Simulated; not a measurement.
# O6RuSr2Ho, a composed functional: a self-consistent calculation at fixed positions

Program: an electronic-structure code (development build), plane waves with its own PAW datasets. The cell is a known structure type with other elements put in, then strained and with its atoms displaced. It was generated, and needn't be a real material.

## Input

Lengths are in Å, energies in eV and positions fractional. Keys for the starting density, mixing and convergence are left out.

```yaml
crystal:
  lattice:
    - [-0.18866, 4.069908, 4.101571]
    - [3.985076, -0.044974, 3.957885]
    - [4.036276, 3.977421, -0.096173]
  atoms:
    - { symbol: O, position: [0.761837, 0.213715, 0.239719] }
    - { symbol: O, position: [0.215367, 0.737133, 0.24471] }
    - { symbol: O, position: [0.24102, 0.783568, 0.76047] }
    - { symbol: O, position: [0.803357, 0.212528, 0.741392] }
    - { symbol: O, position: [0.240879, 0.249654, 0.769008] }
    - { symbol: O, position: [0.774313, 0.776536, 0.217099] }
    - { symbol: Ru, position: [0.020654, 0.009722, 0.97958] }
    - { symbol: Sr, position: [0.220719, 0.256446, 0.265884] }
    - { symbol: Sr, position: [0.736682, 0.779894, 0.743126] }
    - { symbol: Ho, position: [0.524448, 0.527345, 0.486362] }
kpoints:
  mp_grid: { grid: [4, 4, 4], shift: [0.0, 0.0, 0.5] }
magnetization:
  spin_polarized: false
scf:
  occupations: { method: fermi_dirac }
  lower_state_search: standard
hamiltonian:
  pseudopotentials: { kind: paw }
  xc: { exchange: r2scan, correlation: pbesol }
basis:
  ecutwfc: 500
```

## Result

- Free energy: -27790.3473 eV per cell, -2779.0347 eV per atom (its zero depends on the PAW datasets)
- Energy extrapolated to zero smearing: -27790.1383 eV per cell
- Valence electrons: 93
- k-points at the start of the run: 32
- Spin: not polarised

Electrons near each atom are the smooth valence density's integral over a sphere (radii in Å: O 0.95, Ru 1.40, Sr 1.40, Ho 1.40). The spheres may overlap, only waves up to 11 Å⁻¹ are summed, and the values aren't ionic charges.

| Atom | Electrons |
|---|---|
| O 1 | 5.73 |
| O 2 | 5.77 |
| O 3 | 5.82 |
| O 4 | 5.82 |
| O 5 | 5.76 |
| O 6 | 5.80 |
| Ru 7 | 16.58 |
| Sr 8 | 7.99 |
| Sr 9 | 7.98 |
| Ho 10 | 19.25 |

Long-wave Fourier components of the smooth valence density, as the integral over the cell of the density times exp(-iG·r), in electrons:

| h k l | d, Å | Re | Im |
|---|---|---|---|
| 1 0 0 | 4.869 | 1.18 | 0.86 |
| 0 0 1 | 4.724 | -3.16 | 0.18 |
| 0 1 0 | 4.647 | 0.86 | 2.07 |
| 1 1 1 | 4.580 | -0.08 | 3.45 |
| 0 1 1 | 4.098 | 26.0 | 2.81 |
| 1 1 0 | 4.072 | 24.7 | -5.20 |
| 1 0 1 | 4.044 | 26.1 | -2.41 |
| 1 0 -1 | 2.977 | 21.9 | -4.11 |
| 1 -1 0 | 2.928 | 23.2 | 4.13 |
| 2 1 1 | 2.884 | 21.8 | -5.30 |
| 0 1 -1 | 2.855 | 21.5 | -5.64 |
| 1 1 2 | 2.832 | 22.1 | -3.72 |
| 1 2 1 | 2.808 | 20.8 | -3.34 |
| 1 -1 -1 | 2.534 | -2.89 | -1.52 |

This state isn't known to be the ground state. Spin polarisation was switched off, and a magnetic state may lie much lower.
